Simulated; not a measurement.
# Er2Ni2Sb2, PBE: a self-consistent calculation at fixed positions

Program: an electronic-structure code (development build), plane waves with its own PAW datasets. The cell is strained, with displaced atoms. It was generated, and needn't be a real material.

## Input

Lengths are in Å, energies in eV and positions fractional. Keys for the starting density, mixing and convergence are left out.

```yaml
crystal:
  lattice:
    - [-3.317133, 0.075301, 3.299816]
    - [3.278935, -0.017375, 3.261617]
    - [-0.092675, 6.338289, 0.057926]
  atoms:
    - { symbol: Er, position: [0.011283, 0.990988, 0.456342] }
    - { symbol: Er, position: [0.533018, 0.464977, 0.994966] }
    - { symbol: Ni, position: [0.991502, 0.513371, 0.246572] }
    - { symbol: Ni, position: [0.534438, 0.02016, 0.767092] }
    - { symbol: Sb, position: [0.97967, 0.002432, 0.00538] }
    - { symbol: Sb, position: [0.501034, 0.50551, 0.506115] }
kpoints:
  mp_grid: { grid: [4, 4, 3], shift: [0.5, 0.0, 0.0] }
magnetization:
  spin_polarized: true
scf:
  occupations: { method: fermi_dirac }
hamiltonian:
  pseudopotentials: { kind: paw }
  xc: pbe
basis:
  ecutwfc: 420
```

## Result

- Free energy: -48826.7959 eV per cell, -8137.7993 eV per atom (its zero depends on the PAW datasets)
- Energy extrapolated to zero smearing: -48826.6652 eV per cell
- Valence electrons: 110
- k-points at the start of the run: 24
- Spin: collinear
- Total spin moment of the cell: about 5.4 μB

Electrons near each atom are the smooth valence density's integral over a sphere (radii in Å: Er 1.40, Ni 1.38, Sb 1.40). The spheres may overlap, only waves up to 11 Å⁻¹ are summed, and the values aren't ionic charges. The spin moments are the program's own, from other spheres that don't overlap.

| Atom | Electrons | Spin moment, μB |
|---|---|---|
| Er 1 | 19.99 | 2.61 |
| Er 2 | 20.02 | 2.63 |
| Ni 3 | 17.68 | 0.08 |
| Ni 4 | 17.60 | 0.09 |
| Sb 5 | 13.24 | 0.00 |
| Sb 6 | 13.15 | 0.01 |

Long-wave Fourier components of the smooth valence density, as its integral over the cell times exp(-iG·r), in electrons:

| h k l | d, Å | Re | Im |
|---|---|---|---|
| 0 0 1 | 6.336 | 2.90 | -4.72 |
| 1 0 0 | 4.677 | 0.61 | 8.32 |
| 0 1 0 | 4.625 | 0.31 | -3.36 |
| 1 0 1 | 3.823 | -15.1 | -29.3 |
| 0 1 -1 | 3.749 | -13.1 | -29.2 |
| 0 1 1 | 3.722 | -5.99 | 18.8 |
| 1 0 -1 | 3.705 | -9.44 | 41.2 |
| 1 -1 0 | 3.297 | 19.9 | -7.35 |
| 1 1 0 | 3.280 | 22.0 | 5.90 |
| 0 0 2 | 3.168 | 18.5 | 9.81 |
| 1 -1 1 | 2.959 | -5.83 | -6.53 |
| 1 1 1 | 2.934 | -5.33 | -0.33 |
| 1 1 -1 | 2.892 | 2.96 | 4.68 |
| 1 -1 -1 | 2.891 | 0.86 | 0.31 |

This state isn't known to be the ground state. An open f shell has many self-consistent states, and a run often ends in a higher one.
